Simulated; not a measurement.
# Au2La2O4, PBE: a self-consistent calculation at fixed positions

Program: an electronic-structure code (development build), plane waves with its own PAW datasets. The cell is a known structure type with other elements put in, then strained and with its atoms displaced. It was generated, and needn't be a real material.

## Input

Lengths are in Å, energies in eV and positions fractional. Keys for the starting density, mixing and convergence are left out.

```yaml
crystal:
  lattice:
    - [1.788448, 3.169285, 0.006411]
    - [-1.863454, 3.212591, 0.027691]
    - [-0.073566, 0.068067, 12.705528]
  atoms:
    - { symbol: Au, position: [0.319287, 0.356862, 0.253506] }
    - { symbol: Au, position: [0.680829, 0.638684, 0.746351] }
    - { symbol: La, position: [0.03953, 0.949368, 0.994643] }
    - { symbol: La, position: [0.979033, 0.023616, 0.504029] }
    - { symbol: O, position: [0.339651, 0.374354, 0.08222] }
    - { symbol: O, position: [0.634164, 0.696075, 0.58866] }
    - { symbol: O, position: [0.35358, 0.278823, 0.417333] }
    - { symbol: O, position: [0.670001, 0.645405, 0.921948] }
kpoints:
  mp_grid: { grid: [6, 6, 2], shift: [0.0, 0.0, 0.0] }
magnetization:
  spin_polarized: false
scf:
  occupations: { method: fermi_dirac }
  lower_state_search: "off"
hamiltonian:
  pseudopotentials: { kind: paw }
  xc: pbe
basis:
  ecutwfc: 420
```

## Result

- Free energy: -41074.6972 eV per cell, -5134.3372 eV per atom (its zero depends on the PAW datasets)
- Energy extrapolated to zero smearing: -41074.6972 eV per cell
- Valence electrons: 84
- k-points at the start of the run: 40
- Spin: not polarised

Electrons near each atom are the smooth valence density's integral over a sphere (radii in Å: Au 1.40, La 1.40, O 0.95). The spheres may overlap, only waves up to 11 Å⁻¹ are summed, and the values aren't ionic charges.

| Atom | Electrons |
|---|---|
| Au 1 | 17.71 |
| Au 2 | 17.77 |
| La 3 | 8.53 |
| La 4 | 8.43 |
| O 5 | 5.69 |
| O 6 | 5.73 |
| O 7 | 5.71 |
| O 8 | 5.72 |

Long-wave Fourier components of the smooth valence density, as its integral over the cell times exp(-iG·r), in electrons:

| h k l | d, Å | Re | Im |
|---|---|---|---|
| 0 0 1 | 12.704 | -0.59 | 0.64 |
| 0 0 2 | 6.352 | -5.39 | -0.26 |
| 0 0 3 | 4.235 | 3.10 | 1.09 |
| 0 1 0 | 3.201 | -15.4 | 0.72 |
| 1 1 0 | 3.190 | -10.0 | -0.28 |
| 0 0 4 | 3.176 | 24.7 | 0.78 |
| 1 0 0 | 3.137 | -12.2 | -0.58 |
| 0 1 1 | 3.116 | -29.7 | 2.51 |
| 1 1 1 | 3.102 | 31.9 | 1.58 |
| 0 1 -1 | 3.093 | 23.3 | 2.73 |
| 1 1 -1 | 3.086 | -27.2 | 0.46 |
| 1 0 -1 | 3.049 | 29.8 | -1.34 |
| 1 0 1 | 3.042 | -27.6 | -0.95 |
| 0 1 2 | 2.877 | 20.0 | 1.93 |

This state isn't known to be the ground state.
